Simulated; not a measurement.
# Fe4C4O12, PBE +U: a self-consistent calculation at fixed positions

Program: an electronic-structure code (development build), plane waves with its own PAW datasets. The cell matches entry 9014204 of the Crystallography Open Database, at 0.968 times its volume per atom.

## Input

Lengths are in Å, energies in eV and positions fractional. Keys for the starting density, mixing and convergence are left out.

```yaml
crystal:
  lattice:
    - [2.15510466, 1.24425397, 4.16053882]
    - [-4.31020931, 2.48850795, 8.32107765]
    - [0.0, -2.48849806, 4.16053882]
  atoms:
    - { symbol: Fe, position: [0.0, 0.0, 0.0], spin: 4.0 }
    - { symbol: Fe, position: [0.0, 0.5, 0.0], spin: 4.0 }
    - { symbol: Fe, position: [0.5, 0.25, 0.5], spin: -4.0 }
    - { symbol: Fe, position: [0.5, 0.75, 0.5], spin: -4.0 }
    - { symbol: C, position: [0.25, 0.125, 0.25], spin: 0.0 }
    - { symbol: C, position: [0.25, 0.625, 0.25], spin: 0.0 }
    - { symbol: C, position: [0.75, 0.375, 0.75], spin: 0.0 }
    - { symbol: C, position: [0.75, 0.875, 0.75], spin: 0.0 }
    - { symbol: O, position: [0.5401, 0.47995, 0.25], spin: 0.0 }
    - { symbol: O, position: [0.5401, 0.97995, 0.25], spin: 0.0 }
    - { symbol: O, position: [0.25, 0.27005, 0.9599], spin: 0.0 }
    - { symbol: O, position: [0.25, 0.77005, 0.9599], spin: 0.0 }
    - { symbol: O, position: [0.9599, 0.125, 0.5401], spin: 0.0 }
    - { symbol: O, position: [0.9599, 0.625, 0.5401], spin: 0.0 }
    - { symbol: O, position: [0.4599, 0.02005, 0.75], spin: 0.0 }
    - { symbol: O, position: [0.4599, 0.52005, 0.75], spin: 0.0 }
    - { symbol: O, position: [0.75, 0.22995, 0.0401], spin: 0.0 }
    - { symbol: O, position: [0.75, 0.72995, 0.0401], spin: 0.0 }
    - { symbol: O, position: [0.0401, 0.375, 0.4599], spin: 0.0 }
    - { symbol: O, position: [0.0401, 0.875, 0.4599], spin: 0.0 }
kpoints:
  mp_grid: { grid: [5, 3, 5], shift: [0.5, 0.0, 0.5] }
magnetization:
  spin_polarized: true
scf:
  occupations: { method: fermi_dirac }
hamiltonian:
  pseudopotentials: { kind: paw }
  xc: pbe
  hubbard:
    projectors: all-electron-ortho-atomic
    sites: [{ species: Fe, l: d, u: 6.52, j: 0.88 }]
basis:
  ecutwfc: 420
```

## Result

- Free energy: -25711.3520 eV per cell, -1285.5676 eV per atom (its zero depends on the PAW datasets)
- Energy extrapolated to zero smearing: -25711.3520 eV per cell
- Valence electrons: 152
- k-points at the start of the run: 38
- Spin: collinear
- Total spin moment of the cell: about 0.0 μB

Electrons near each atom are the smooth valence density's integral over a sphere (radii in Å: Fe 1.40, C 1.06, O 0.95). The spheres may overlap, only waves up to 11 Å⁻¹ are summed, and the values aren't ionic charges. The spin moments are the program's own, from other spheres that don't overlap.

| Atom | Electrons | Spin moment, μB |
|---|---|---|
| Fe 1 | 17.69 | -0.01 |
| Fe 2 | 17.69 | -0.01 |
| Fe 3 | 17.69 | 0.01 |
| Fe 4 | 17.69 | 0.01 |
| C 5 | 6.47 | 0.00 |
| C 6 | 6.47 | 0.00 |
| C 7 | 6.47 | 0.00 |
| C 8 | 6.47 | 0.00 |
| O 9 | 6.21 | 0.01 |
| O 10 | 6.21 | 0.01 |
| O 11 | 6.21 | 0.00 |
| O 12 | 6.21 | 0.00 |
| O 13 | 6.21 | -0.01 |
| O 14 | 6.21 | -0.01 |
| O 15 | 6.21 | 0.01 |
| O 16 | 6.21 | 0.01 |
| O 17 | 6.21 | 0.00 |
| O 18 | 6.21 | 0.00 |
| O 19 | 6.21 | -0.01 |
| O 20 | 6.21 | -0.01 |

Long-wave Fourier components of the smooth valence density, as its integral over the cell times exp(-iG·r), in electrons:

| h k l | d, Å | Re | Im |
|---|---|---|---|
| 1 2 0 | 3.204 | 29.4 | 0.00 |
| 0 2 1 | 3.204 | 29.3 | 0.00 |
| 1 0 1 | 3.204 | 29.4 | 0.00 |
| 1 4 1 | 2.394 | 53.2 | 0.00 |
| 2 2 1 | 2.394 | 53.3 | 0.00 |
| 1 2 2 | 2.394 | 53.2 | 0.00 |
| 0 2 -1 | 2.155 | 22.9 | 0.00 |
| 1 0 -1 | 2.155 | 22.9 | 0.00 |
| 1 -2 0 | 2.155 | 22.9 | 0.00 |
| 2 4 2 | 2.080 | -8.53 | 0.00 |
| 1 4 0 | 1.914 | -28.0 | 0.00 |
| 2 2 0 | 1.914 | 28.0 | 0.00 |
| 0 4 1 | 1.914 | 28.0 | 0.00 |
| 2 0 1 | 1.914 | -28.0 | 0.00 |

This state isn't known to be the ground state.
